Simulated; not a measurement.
# Cs4Ga2P4, revPBE: a self-consistent calculation at fixed positions

Program: an electronic-structure code (development build), plane waves with its own PAW datasets. The cell is a known structure type with other elements put in, at an estimated volume. It was generated, and needn't be a real material.

## Input

Lengths are in Å, energies in eV and positions fractional. Keys for the starting density, mixing and convergence are left out.

```yaml
crystal:
  lattice:
    - [0.0, 0.0, 6.201432]
    - [7.069693, -3.734271, 3.100716]
    - [7.069693, 3.734271, -3.100716]
  atoms:
    - { symbol: Cs, position: [0.3364, 0.0147, 0.6875] }
    - { symbol: Cs, position: [0.6636, 0.9853, 0.3125] }
    - { symbol: Cs, position: [0.1636, 0.6875, 0.0147] }
    - { symbol: Cs, position: [0.8364, 0.3125, 0.9853] }
    - { symbol: Ga, position: [0.25, 0.5, 0.5] }
    - { symbol: Ga, position: [0.75, 0.5, 0.5] }
    - { symbol: P, position: [0.348, 0.7393, 0.4353] }
    - { symbol: P, position: [0.652, 0.2607, 0.5647] }
    - { symbol: P, position: [0.152, 0.4353, 0.7393] }
    - { symbol: P, position: [0.848, 0.5647, 0.2607] }
kpoints:
  mp_grid: { grid: [4, 3, 3], shift: [0.0, 0.0, 0.0] }
magnetization:
  spin_polarized: false
scf:
  occupations: { method: fermi_dirac }
  lower_state_search: "off"
hamiltonian:
  pseudopotentials: { kind: paw }
  xc: revpbe
basis:
  ecutwfc: 420
```

## Result

- Free energy: -33319.0140 eV per cell, -3331.9014 eV per atom (its zero depends on the PAW datasets)
- Energy extrapolated to zero smearing: -33318.8642 eV per cell
- Valence electrons: 82
- k-points at the start of the run: 14
- Spin: not polarised

Electrons near each atom are the smooth valence density's integral over a sphere (radii in Å: Cs 1.40, Ga 1.40, P 1.39). The spheres may overlap, only waves up to 11 Å⁻¹ are summed, and the values aren't ionic charges.

| Atom | Electrons |
|---|---|
| Cs 1 | 6.72 |
| Cs 2 | 6.72 |
| Cs 3 | 6.72 |
| Cs 4 | 6.72 |
| Ga 5 | 12.59 |
| Ga 6 | 12.59 |
| P 7 | 4.55 |
| P 8 | 4.55 |
| P 9 | 4.55 |
| P 10 | 4.55 |

Long-wave Fourier components of the smooth valence density, as its integral over the cell times exp(-iG·r), in electrons:

| h k l | d, Å | Re | Im |
|---|---|---|---|
| 0 1 1 | 7.070 | 23.5 | 0.00 |
| 0 0 1 | 6.604 | -23.6 | 0.00 |
| 0 1 0 | 6.604 | -23.6 | 0.00 |
| 0 1 2 | 3.986 | -29.1 | 0.00 |
| 0 2 1 | 3.986 | -29.1 | 0.00 |
| 1 0 -2 | 3.955 | 6.48 | 0.00 |
| 1 1 1 | 3.955 | 6.48 | 0.00 |
| 1 2 0 | 3.955 | -6.48 | 0.00 |
| 1 -1 -1 | 3.955 | -6.48 | 0.00 |
| 0 1 -1 | 3.734 | 8.34 | 0.00 |
| 0 2 2 | 3.535 | 0.57 | 0.00 |
| 0 0 2 | 3.302 | 19.5 | 0.00 |
| 0 2 0 | 3.302 | 19.5 | 0.00 |
| 1 0 1 | 3.120 | 13.2 | 0.00 |

This state isn't known to be the ground state.
